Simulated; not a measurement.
# SmBPd3, r2SCAN +U: a self-consistent calculation at fixed positions

Program: an electronic-structure code (development build), plane waves with its own PAW datasets. The cell is strained, with displaced atoms. It was generated, and needn't be a real material.

## Input

Lengths are in Å, energies in eV and positions fractional. Keys for the starting density, mixing and convergence are left out.

```yaml
crystal:
  lattice:
    - [4.273519, -0.007309, -0.032569]
    - [-0.007309, 4.190502, -0.009946]
    - [-0.032569, -0.009946, 4.25834]
  atoms:
    - { symbol: Sm, position: [0.035678, 0.008832, 0.003792] }
    - { symbol: B, position: [0.529067, 0.527913, 0.487064] }
    - { symbol: Pd, position: [0.007452, 0.528636, 0.502433] }
    - { symbol: Pd, position: [0.475364, 0.966629, 0.492847] }
    - { symbol: Pd, position: [0.492106, 0.525646, 0.995292] }
kpoints:
  mp_grid: { grid: [4, 4, 4], shift: [0.5, 0.5, 0.5] }
magnetization:
  spin_polarized: false
scf:
  occupations: { method: fermi_dirac, width: 0.0244 }
hamiltonian:
  pseudopotentials: { kind: paw }
  xc: r2scan
  hubbard:
    projectors: all-electron-ortho-atomic
    sites:
      - { species: Pd, l: d, u_eff: 1.49 }
      - { species: Sm, l: f, u_eff: 7.49 }
basis:
  ecutwfc: 500
```

## Result

- Free energy: -29366.2074 eV per cell, -5873.2415 eV per atom (its zero depends on the PAW datasets)
- Energy extrapolated to zero smearing: -29366.2039 eV per cell
- Valence electrons: 73
- k-points at the start of the run: 32
- Spin: not polarised

Electrons near each atom are the smooth valence density's integral over a sphere (radii in Å: Sm 1.40, B 1.15, Pd 1.40). The spheres may overlap, only waves up to 11 Å⁻¹ are summed, and the values aren't ionic charges.

| Atom | Electrons |
|---|---|
| Sm 1 | 13.98 |
| B 2 | 3.39 |
| Pd 3 | 17.62 |
| Pd 4 | 17.75 |
| Pd 5 | 17.62 |

Eigenvalues of the Hubbard occupation matrices (for one spin):

- Sm 1 4f: 0.00 0.00 0.00 0.00 0.98 0.98 0.98
- Pd 3 4d: 0.90 0.91 0.92 0.96 0.97
- Pd 4 4d: 0.89 0.91 0.91 0.96 0.97
- Pd 5 4d: 0.90 0.91 0.92 0.96 0.97

Long-wave Fourier components of the smooth valence density, as its integral over the cell times exp(-iG·r), in electrons:

| h k l | d, Å | Re | Im |
|---|---|---|---|
| 1 0 0 | 4.273 | -4.98 | -5.81 |
| 0 0 1 | 4.258 | -4.89 | -0.45 |
| 0 1 0 | 4.190 | -4.79 | 7.58 |
| 1 0 -1 | 3.039 | -1.83 | -0.74 |
| 1 -1 0 | 2.997 | -1.80 | 0.05 |
| 0 1 -1 | 2.994 | -1.37 | -2.27 |
| 1 0 1 | 2.993 | -2.01 | -0.20 |
| 1 1 0 | 2.987 | -0.96 | -5.78 |
| 0 1 1 | 2.980 | -1.32 | -4.51 |
| 1 1 -1 | 2.462 | 34.4 | -1.71 |
| 1 -1 -1 | 2.459 | 34.9 | 1.25 |
| 1 -1 1 | 2.442 | 34.6 | 1.89 |
| 1 1 1 | 2.429 | 33.4 | -1.07 |
| 2 0 0 | 2.137 | 29.8 | -0.24 |

This state isn't known to be the ground state.
